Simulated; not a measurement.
# F6Rb2Cr, PBE +U: a self-consistent calculation at fixed positions

Program: an electronic-structure code (development build), plane waves with its own PAW datasets. The cell is a known structure type with other elements put in, at an estimated volume. It was generated, and needn't be a real material.

## Input

Lengths are in Å, energies in eV and positions fractional. Keys for the starting density, mixing and convergence are left out.

```yaml
crystal:
  lattice:
    - [6.123205, 0.0, 0.0]
    - [-3.061602, 5.302854, 0.0]
    - [0.0, 0.0, 4.791209]
  atoms:
    - { symbol: F, position: [0.167, 0.833, 0.206] }
    - { symbol: F, position: [0.167, 0.334, 0.206] }
    - { symbol: F, position: [0.666, 0.833, 0.206] }
    - { symbol: F, position: [0.833, 0.167, 0.794] }
    - { symbol: F, position: [0.334, 0.167, 0.794] }
    - { symbol: F, position: [0.833, 0.666, 0.794] }
    - { symbol: Rb, position: [0.3333, 0.6667, 0.691] }
    - { symbol: Rb, position: [0.6667, 0.3333, 0.309] }
    - { symbol: Cr, position: [0.0, 0.0, 0.0], spin: 3.0 }
kpoints:
  mp_grid: { grid: [4, 4, 4], shift: [0.0, 0.0, 0.5] }
magnetization:
  spin_polarized: true
scf:
  occupations: { method: methfessel_paxton, width: 0.0108 }
hamiltonian:
  pseudopotentials: { kind: paw }
  xc: pbe
  hubbard:
    projectors: all-electron-ortho-atomic
    sites: [{ species: Cr, l: d, u: 6.05, j: 0.63 }]
    double_counting: amf
basis:
  ecutwfc: 420
```

## Result

- Free energy: -14771.1538 eV per cell, -1641.2393 eV per atom (its zero depends on the PAW datasets)
- Energy extrapolated to zero smearing: -14771.1538 eV per cell
- Valence electrons: 74
- k-points at the start of the run: 20
- Spin: collinear
- Total spin moment of the cell: about 0.0 μB

Electrons near each atom are the smooth valence density's integral over a sphere (radii in Å: F 0.96, Rb 1.40, Cr 1.40). The spheres may overlap, only waves up to 11 Å⁻¹ are summed, and the values aren't ionic charges. The spin moments are the program's own, from other spheres that don't overlap.

| Atom | Electrons | Spin moment, μB |
|---|---|---|
| F 1 | 6.63 | 0.01 |
| F 2 | 6.63 | -0.01 |
| F 3 | 6.63 | -0.01 |
| F 4 | 6.63 | 0.01 |
| F 5 | 6.63 | -0.01 |
| F 6 | 6.63 | -0.01 |
| Rb 7 | 7.45 | 0.00 |
| Rb 8 | 7.45 | 0.00 |
| Cr 9 | 13.24 | 0.03 |

Eigenvalues of the Hubbard occupation matrices (spin up; spin down):

- Cr 9 3d: 0.08 0.24 0.33 0.37 0.98; 0.09 0.19 0.35 0.36 0.98

Long-wave Fourier components of the smooth valence density, as the integral over the cell of the density times exp(-iG·r), in electrons:

| h k l | d, Å | Re | Im |
|---|---|---|---|
| 0 1 0 | 5.303 | 11.4 | 0.00 |
| 1 0 0 | 5.303 | 11.4 | 0.00 |
| 1 -1 0 | 5.303 | 11.4 | 0.00 |
| 0 0 1 | 4.791 | 17.2 | 0.00 |
| 0 1 1 | 3.555 | 15.1 | 0.00 |
| 0 1 -1 | 3.555 | 11.6 | 0.00 |
| 1 0 1 | 3.555 | 11.6 | 0.00 |
| 1 0 -1 | 3.555 | 15.1 | 0.00 |
| 1 -1 1 | 3.555 | 15.0 | 0.00 |
| 1 -1 -1 | 3.555 | 11.6 | 0.00 |
| 1 1 0 | 3.062 | 6.57 | 0.00 |
| 1 -2 0 | 3.062 | 6.62 | 0.00 |
| 2 -1 0 | 3.062 | 6.62 | 0.00 |
| 0 2 0 | 2.651 | -10.4 | 0.00 |

This state isn't known to be the ground state.
